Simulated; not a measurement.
# I2O6Li2, r2SCAN: a self-consistent calculation at fixed positions

Program: an electronic-structure code (development build), plane waves with its own PAW datasets. The cell is disordered. It was generated, and needn't be a real material.

## Input

Lengths are in Å, energies in eV and positions fractional. Keys for the starting density, mixing and convergence are left out.

```yaml
crystal:
  lattice:
    - [5.616283, -0.80259, -0.262292]
    - [-0.559583, 5.225796, 0.931811]
    - [-0.383233, 0.222717, 4.790017]
  atoms:
    - { symbol: I, position: [0.194529, 0.471397, 0.039289] }
    - { symbol: I, position: [0.584846, 0.930531, 0.804708] }
    - { symbol: O, position: [0.450078, 0.2927, 0.455775] }
    - { symbol: O, position: [0.294747, 0.677563, 0.463101] }
    - { symbol: O, position: [0.796184, 0.074667, 0.36252] }
    - { symbol: O, position: [0.404699, 0.020861, 0.214288] }
    - { symbol: O, position: [0.879807, 0.345964, 0.625698] }
    - { symbol: O, position: [0.949748, 0.707181, 0.404312] }
    - { symbol: Li, position: [0.098182, 0.003452, 0.759941] }
    - { symbol: Li, position: [0.678615, 0.416186, 0.002969] }
kpoints:
  mp_grid: { grid: [4, 4, 4], shift: [0.5, 0.0, 0.0] }
magnetization:
  spin_polarized: false
scf:
  occupations: { method: methfessel_paxton, width: 0.2957 }
  lower_state_search: "off"
hamiltonian:
  pseudopotentials: { kind: paw }
  xc: r2scan
basis:
  ecutwfc: 500
```

## Result

- Free energy: -18854.7703 eV per cell, -1885.4770 eV per atom (its zero depends on the PAW datasets)
- Energy extrapolated to zero smearing: -18854.7636 eV per cell
- Valence electrons: 76
- k-points at the start of the run: 32
- Spin: not polarised

Electrons near each atom are the smooth valence density's integral over a sphere (radii in Å: I 1.40, O 0.95, Li 1.40). The spheres may overlap, only waves up to 11 Å⁻¹ are summed, and the values aren't ionic charges.

| Atom | Electrons |
|---|---|
| I 1 | 14.91 |
| I 2 | 14.89 |
| O 3 | 5.35 |
| O 4 | 5.29 |
| O 5 | 5.31 |
| O 6 | 5.30 |
| O 7 | 5.33 |
| O 8 | 5.23 |
| Li 9 | 2.51 |
| Li 10 | 2.59 |

Long-wave Fourier components of the smooth valence density, as the integral over the cell of the density times exp(-iG·r), in electrons:

| h k l | d, Å | Re | Im |
|---|---|---|---|
| 1 0 0 | 5.482 | -6.84 | -4.61 |
| 0 1 0 | 5.061 | 1.09 | -0.71 |
| 0 0 1 | 4.670 | -0.91 | 0.27 |
| 1 -1 0 | 4.230 | -17.9 | 16.2 |
| 0 1 1 | 3.842 | -7.08 | 5.72 |
| 1 0 -1 | 3.702 | 6.45 | -3.73 |
| 1 -1 -1 | 3.571 | 7.90 | 15.5 |
| 1 0 1 | 3.424 | -11.1 | -12.0 |
| 1 1 0 | 3.356 | -11.7 | 14.2 |
| 0 1 -1 | 3.130 | -2.08 | -6.15 |
| 1 1 1 | 2.844 | -2.58 | -3.89 |
| 1 -1 1 | 2.828 | -7.39 | 7.56 |
| 2 0 0 | 2.741 | -1.70 | 0.07 |
| 2 -1 0 | 2.680 | 5.87 | -2.42 |

This state isn't known to be the ground state.
